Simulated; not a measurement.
# Ga9K3, r2SCAN: a self-consistent calculation at fixed positions

Program: an electronic-structure code (development build), plane waves with its own PAW datasets. The cell is a slab in vacuum. It was generated, and needn't be a real material.

## Input

Lengths are in Å, energies in eV and positions fractional. Keys for the starting density, mixing and convergence are left out.

```yaml
crystal:
  lattice:
    - [8.500687, 0.0, 0.0]
    - [2.205717, -5.736697, 0.0]
    - [0.0, 0.0, 21.59084096]
  atoms:
    - { symbol: Ga, position: [0.971063, 0.815657, 0.56132877] }
    - { symbol: Ga, position: [0.748207, 0.647681, 0.39707614] }
    - { symbol: Ga, position: [0.922915, 0.226107, 0.55675326] }
    - { symbol: Ga, position: [0.533654, 0.743364, 0.57300196] }
    - { symbol: Ga, position: [0.306121, 0.555336, 0.60631455] }
    - { symbol: Ga, position: [0.464334, 0.764558, 0.4054781] }
    - { symbol: Ga, position: [0.23752, 0.196473, 0.60366917] }
    - { symbol: Ga, position: [0.2493, 0.882836, 0.51281031] }
    - { symbol: K, position: [0.197031, 0.433155, 0.40765617] }
    - { symbol: K, position: [0.585867, 0.207765, 0.49917468] }
    - { symbol: K, position: [0.926764, 0.023601, 0.39368545] }
    - { symbol: Ga, position: [0.773529, 0.581166, 0.53741289] }
kpoints:
  mp_grid: { grid: [3, 3, 1], shift: [0.0, 0.0, 0.0] }
magnetization:
  spin_polarized: false
scf:
  occupations: { method: fermi_dirac }
  lower_state_search: "off"
hamiltonian:
  pseudopotentials: { kind: paw }
  xc: r2scan
efield:
  axis: 3
  dipole_correction: true
  amplitude: 0.182
basis:
  ecutwfc: 500
```

## Result

- Free energy: -38735.2424 eV per cell, -3227.9369 eV per atom (its zero depends on the PAW datasets)
- Energy extrapolated to zero smearing: -38735.1410 eV per cell
- Valence electrons: 144
- k-points at the start of the run: 5
- Spin: not polarised

Electrons near each atom are the smooth valence density's integral over a sphere (radii in Å: Ga 1.40, K 1.40). The spheres may overlap, only waves up to 11 Å⁻¹ are summed, and the values aren't ionic charges.

| Atom | Electrons |
|---|---|
| Ga 1 | 11.91 |
| Ga 2 | 11.93 |
| Ga 3 | 12.19 |
| Ga 4 | 12.21 |
| Ga 5 | 11.84 |
| Ga 6 | 11.89 |
| Ga 7 | 11.79 |
| Ga 8 | 11.90 |
| K 9 | 7.81 |
| K 10 | 7.86 |
| K 11 | 7.85 |
| Ga 12 | 12.56 |

Long-wave Fourier components of the smooth valence density, as its integral over the cell times exp(-iG·r), in electrons:

| h k l | d, Å | Re | Im |
|---|---|---|---|
| 0 0 1 | 21.591 | -126 | 9.51 |
| 0 0 2 | 10.795 | 77.9 | -19.1 |
| 1 0 0 | 7.934 | 0.24 | -3.42 |
| 1 0 1 | 7.447 | 11.8 | 3.65 |
| 1 0 -1 | 7.447 | -13.3 | -1.30 |
| 0 0 3 | 7.197 | -20.7 | 28.0 |
| 1 0 2 | 6.393 | -15.5 | -1.39 |
| 1 0 -2 | 6.393 | 19.3 | 9.92 |
| 0 1 0 | 5.737 | -6.22 | 27.0 |
| 1 1 0 | 5.726 | 1.35 | -27.0 |
| 0 1 1 | 5.544 | 10.9 | -24.7 |
| 0 1 -1 | 5.544 | -2.94 | -22.5 |
| 1 1 1 | 5.535 | -4.80 | 27.4 |
| 1 1 -1 | 5.535 | -0.37 | 21.7 |

This state isn't known to be the ground state.
